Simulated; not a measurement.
# Zn2MnAu, PBE: a self-consistent calculation at fixed positions

Program: an electronic-structure code (development build), plane waves with its own PAW datasets. The cell is a crystal's, with a point defect. It was generated, and needn't be a real material.

## Input

Lengths are in Å, energies in eV and positions fractional. Keys for the starting density, mixing and convergence are left out.

```yaml
crystal:
  lattice:
    - [3.209732, -0.01683, -3.21911]
    - [0.002251, 3.213051, 0.019082]
    - [3.265849, 0.021333, 3.275226]
  atoms:
    - { symbol: Zn, position: [0.010971, 0.548186, 0.483259] }
    - { symbol: Zn, position: [0.517737, 0.450446, 0.999922] }
    - { symbol: Mn, position: [0.991705, 0.982064, 0.991819] }
    - { symbol: Au, position: [0.47402, 0.018091, 0.504519] }
kpoints:
  mp_grid: { grid: [4, 6, 4], shift: [0.5, 0.0, 0.0] }
magnetization:
  spin_polarized: false
scf:
  occupations: { method: fermi_dirac }
  lower_state_search: "off"
hamiltonian:
  pseudopotentials: { kind: paw }
  xc: pbe
basis:
  ecutwfc: 420
```

## Result

- Free energy: -23684.8716 eV per cell, -5921.2179 eV per atom (its zero depends on the PAW datasets)
- Energy extrapolated to zero smearing: -23684.7871 eV per cell
- Valence electrons: 58
- k-points at the start of the run: 48
- Spin: not polarised

Electrons near each atom are the smooth valence density's integral over a sphere (radii in Å: Zn 1.40, Mn 1.40, Au 1.40). The spheres may overlap, only waves up to 11 Å⁻¹ are summed, and the values aren't ionic charges.

| Atom | Electrons |
|---|---|
| Zn 1 | 11.24 |
| Zn 2 | 11.22 |
| Mn 3 | 14.10 |
| Au 4 | 17.82 |

Long-wave Fourier components of the smooth valence density, as the integral over the cell of the density times exp(-iG·r), in electrons:

| h k l | d, Å | Re | Im |
|---|---|---|---|
| 0 0 1 | 4.625 | -2.59 | 0.03 |
| 1 0 0 | 4.546 | -2.37 | -1.39 |
| 1 0 -1 | 3.247 | 5.78 | 4.93 |
| 1 0 1 | 3.237 | 5.68 | 3.48 |
| 0 1 0 | 3.213 | 6.35 | -0.26 |
| 0 1 1 | 2.650 | -0.66 | -0.94 |
| 1 -1 0 | 2.633 | -0.94 | -8.41 |
| 0 1 -1 | 2.627 | -1.08 | -4.03 |
| 1 1 0 | 2.615 | -0.55 | 5.42 |
| 0 0 2 | 2.312 | 31.3 | 1.88 |
| 1 -1 -1 | 2.297 | 30.2 | -0.34 |
| 1 1 1 | 2.282 | 30.5 | 1.54 |
| 1 -1 1 | 2.279 | 29.8 | 1.49 |
| 2 0 0 | 2.273 | 30.3 | 1.10 |

This state isn't known to be the ground state. Spin polarisation was switched off, and a magnetic state may lie much lower.
